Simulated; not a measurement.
# Y2Ge2Al2, a composed functional: a self-consistent calculation at fixed positions

Program: an electronic-structure code (development build), plane waves with its own PAW datasets. The cell is strained, with displaced atoms. It was generated, and needn't be a real material.

## Input

Lengths are in Å, energies in eV and positions fractional. Keys for the starting density, mixing and convergence are left out.

```yaml
crystal:
  lattice:
    - [4.129058, 0.014343, -0.00028]
    - [2.046044, -5.311117, 0.002297]
    - [0.000399, 0.002691, -5.89581]
  atoms:
    - { symbol: "Y", position: [0.31603, 0.361355, 0.744574] }
    - { symbol: "Y", position: [0.704739, 0.619685, 0.275138] }
    - { symbol: Ge, position: [0.588782, 0.797073, 0.784788] }
    - { symbol: Ge, position: [0.389013, 0.203969, 0.258909] }
    - { symbol: Al, position: [0.97205, 0.008635, 0.989969] }
    - { symbol: Al, position: [0.019178, 0.023618, 0.448874] }
kpoints:
  mp_grid: { grid: [5, 4, 3], shift: [0.0, 0.5, 0.5] }
magnetization:
  spin_polarized: false
scf:
  occupations: { method: fermi_dirac }
  lower_state_search: "off"
hamiltonian:
  pseudopotentials: { kind: paw }
  xc: { exchange: r2scan, correlation: pbesol }
basis:
  ecutwfc: 500
```

## Result

- Free energy: -17438.3479 eV per cell, -2906.3913 eV per atom (its zero depends on the PAW datasets)
- Energy extrapolated to zero smearing: -17438.3210 eV per cell
- Valence electrons: 56
- k-points at the start of the run: 30
- Spin: not polarised

Electrons near each atom are the smooth valence density's integral over a sphere (radii in Å: Y 1.40, Ge 1.40, Al 1.40). The spheres may overlap, only waves up to 11 Å⁻¹ are summed, and the values aren't ionic charges.

| Atom | Electrons |
|---|---|
| Y 1 | 8.81 |
| Y 2 | 8.83 |
| Ge 3 | 13.07 |
| Ge 4 | 13.22 |
| Al 5 | 2.06 |
| Al 6 | 2.11 |

Long-wave Fourier components of the smooth valence density, as its integral over the cell times exp(-iG·r), in electrons:

| h k l | d, Å | Re | Im |
|---|---|---|---|
| 0 0 1 | 5.896 | 0.44 | -0.66 |
| 0 1 0 | 5.318 | -0.75 | -1.06 |
| 0 1 -1 | 3.951 | 12.8 | 2.21 |
| 0 1 1 | 3.947 | -9.73 | 2.71 |
| 1 0 0 | 3.858 | -20.2 | -0.88 |
| 1 1 0 | 3.840 | -21.3 | -1.30 |
| 1 0 1 | 3.229 | -2.49 | -0.47 |
| 1 0 -1 | 3.228 | 0.32 | 2.63 |
| 1 1 -1 | 3.218 | -2.77 | -1.73 |
| 1 1 1 | 3.217 | 1.48 | -0.05 |
| 0 0 2 | 2.948 | -27.5 | 6.83 |
| 1 -1 0 | 2.699 | 14.8 | -0.56 |
| 1 2 0 | 2.681 | 15.4 | 0.82 |
| 0 2 0 | 2.659 | -15.2 | -0.04 |

This state isn't known to be the ground state.
